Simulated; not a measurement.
# S8Pb4, PBE: a self-consistent calculation at fixed positions

Program: an electronic-structure code (development build), plane waves with its own PAW datasets. The cell is a slab in vacuum. It was generated, and needn't be a real material.

## Input

Lengths are in Å, energies in eV and positions fractional. Keys for the starting density, mixing and convergence are left out.

```yaml
crystal:
  lattice:
    - [6.788138, 0.0, 0.0]
    - [-1.728795, 6.753131, 0.0]
    - [0.0, 0.0, 13.768386]
  atoms:
    - { symbol: S, position: [0.29326, 0.197966, 0.160382] }
    - { symbol: S, position: [0.164941, 0.712172, 0.27498] }
    - { symbol: Pb, position: [0.15941, 0.424793, 0.131976] }
    - { symbol: Pb, position: [0.371497, 0.408631, 0.291972] }
    - { symbol: S, position: [0.771595, 0.215668, 0.158025] }
    - { symbol: S, position: [0.664209, 0.692938, 0.278906] }
    - { symbol: S, position: [0.909956, 0.70131, 0.037358] }
    - { symbol: S, position: [0.577373, 0.177144, 0.371122] }
    - { symbol: S, position: [0.411123, 0.709515, 0.050344] }
    - { symbol: S, position: [0.023214, 0.142697, 0.389078] }
    - { symbol: Pb, position: [0.617111, 0.460324, 0.131841] }
    - { symbol: Pb, position: [0.892465, 0.418612, 0.320914] }
kpoints:
  mp_grid: { grid: [3, 3, 1], shift: [0.5, 0.5, 0.0] }
magnetization:
  spin_polarized: false
scf:
  occupations: { method: fermi_dirac }
  lower_state_search: "off"
hamiltonian:
  pseudopotentials: { kind: paw }
  xc: pbe
basis:
  ecutwfc: 420
```

## Result

- Free energy: -54829.4585 eV per cell, -4569.1215 eV per atom (its zero depends on the PAW datasets)
- Energy extrapolated to zero smearing: -54829.3367 eV per cell
- Valence electrons: 104
- k-points at the start of the run: 5
- Spin: not polarised

Electrons near each atom are the smooth valence density's integral over a sphere (radii in Å: S 1.32, Pb 1.40). The spheres may overlap, only waves up to 11 Å⁻¹ are summed, and the values aren't ionic charges.

| Atom | Electrons |
|---|---|
| S 1 | 5.90 |
| S 2 | 5.15 |
| Pb 3 | 12.54 |
| Pb 4 | 12.42 |
| S 5 | 5.44 |
| S 6 | 5.28 |
| S 7 | 5.03 |
| S 8 | 5.20 |
| S 9 | 5.09 |
| S 10 | 5.10 |
| Pb 11 | 12.40 |
| Pb 12 | 12.19 |

Long-wave Fourier components of the smooth valence density, as its integral over the cell times exp(-iG·r), in electrons:

| h k l | d, Å | Re | Im |
|---|---|---|---|
| 0 0 1 | 13.768 | 15.8 | -77.0 |
| 0 0 2 | 6.884 | -24.7 | -9.57 |
| 0 1 0 | 6.753 | -40.4 | -19.4 |
| 1 0 0 | 6.576 | -1.50 | -1.26 |
| 0 1 1 | 6.063 | -31.3 | 39.5 |
| 0 1 -1 | 6.063 | 6.56 | -24.8 |
| 1 0 1 | 5.934 | -6.05 | -0.82 |
| 1 0 -1 | 5.934 | -2.31 | -5.25 |
| 1 -1 0 | 5.433 | 3.97 | 1.44 |
| 1 -1 1 | 5.053 | 5.70 | -3.09 |
| 1 -1 -1 | 5.053 | 3.31 | 3.30 |
| 0 1 2 | 4.821 | 15.9 | 22.0 |
| 0 1 -2 | 4.821 | 13.9 | 0.41 |
| 1 0 2 | 4.755 | -1.91 | 8.80 |

This state isn't known to be the ground state.
